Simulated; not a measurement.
# MgF3, PBE: a self-consistent calculation at fixed positions

Program: an electronic-structure code (development build), plane waves with its own PAW datasets. The cell is a known structure type with other elements put in, then strained and with its atoms displaced. It was generated, and needn't be a real material.

## Input

Lengths are in Å, energies in eV and positions fractional. Keys for the starting density, mixing and convergence are left out.

```yaml
crystal:
  lattice:
    - [3.99557, 0.021285, 0.044416]
    - [0.050919, 3.898926, 0.004048]
    - [0.074204, 0.03258, 3.938997]
  atoms:
    - { symbol: Mg, position: [0.987008, 0.983873, 0.003576] }
    - { symbol: F, position: [0.567208, 0.274628, 0.751926] }
    - { symbol: F, position: [0.752502, 0.472102, 0.265671] }
    - { symbol: F, position: [0.282569, 0.73476, 0.512357] }
kpoints:
  mp_grid: { grid: [5, 5, 5], shift: [0.5, 0.0, 0.0] }
magnetization:
  spin_polarized: false
scf:
  occupations: { method: fermi_dirac }
  lower_state_search: "off"
hamiltonian:
  pseudopotentials: { kind: paw }
  xc: pbe
basis:
  ecutwfc: 420
```

## Result

- Free energy: -4347.2780 eV per cell, -1086.8195 eV per atom (its zero depends on the PAW datasets)
- Energy extrapolated to zero smearing: -4347.1951 eV per cell
- Valence electrons: 31
- k-points at the start of the run: 63
- Spin: not polarised

Electrons near each atom are the smooth valence density's integral over a sphere (radii in Å: Mg 1.40, F 0.96). The spheres may overlap, only waves up to 11 Å⁻¹ are summed, and the values aren't ionic charges.

| Atom | Electrons |
|---|---|
| Mg 1 | 8.45 |
| F 2 | 6.52 |
| F 3 | 6.53 |
| F 4 | 6.54 |

Long-wave Fourier components of the smooth valence density, as its integral over the cell times exp(-iG·r), in electrons:

| h k l | d, Å | Re | Im |
|---|---|---|---|
| 1 0 0 | 3.993 | 0.93 | 3.24 |
| 0 0 1 | 3.938 | 0.99 | 0.34 |
| 0 1 0 | 3.898 | 0.09 | -0.21 |
| 1 0 1 | 2.847 | 11.3 | 0.16 |
| 1 1 0 | 2.815 | 15.7 | -0.09 |
| 0 1 1 | 2.783 | 11.6 | -0.36 |
| 1 -1 0 | 2.765 | -0.67 | -8.69 |
| 1 0 -1 | 2.763 | 4.24 | 10.3 |
| 0 1 -1 | 2.758 | 3.82 | -8.64 |
| 1 1 1 | 2.321 | -6.57 | 4.13 |
| 1 -1 1 | 2.278 | 10.4 | -1.88 |
| 1 1 -1 | 2.261 | 9.73 | 0.15 |
| 1 -1 -1 | 2.248 | 10.6 | -0.23 |
| 2 0 0 | 1.997 | 0.77 | -0.25 |

This state isn't known to be the ground state.
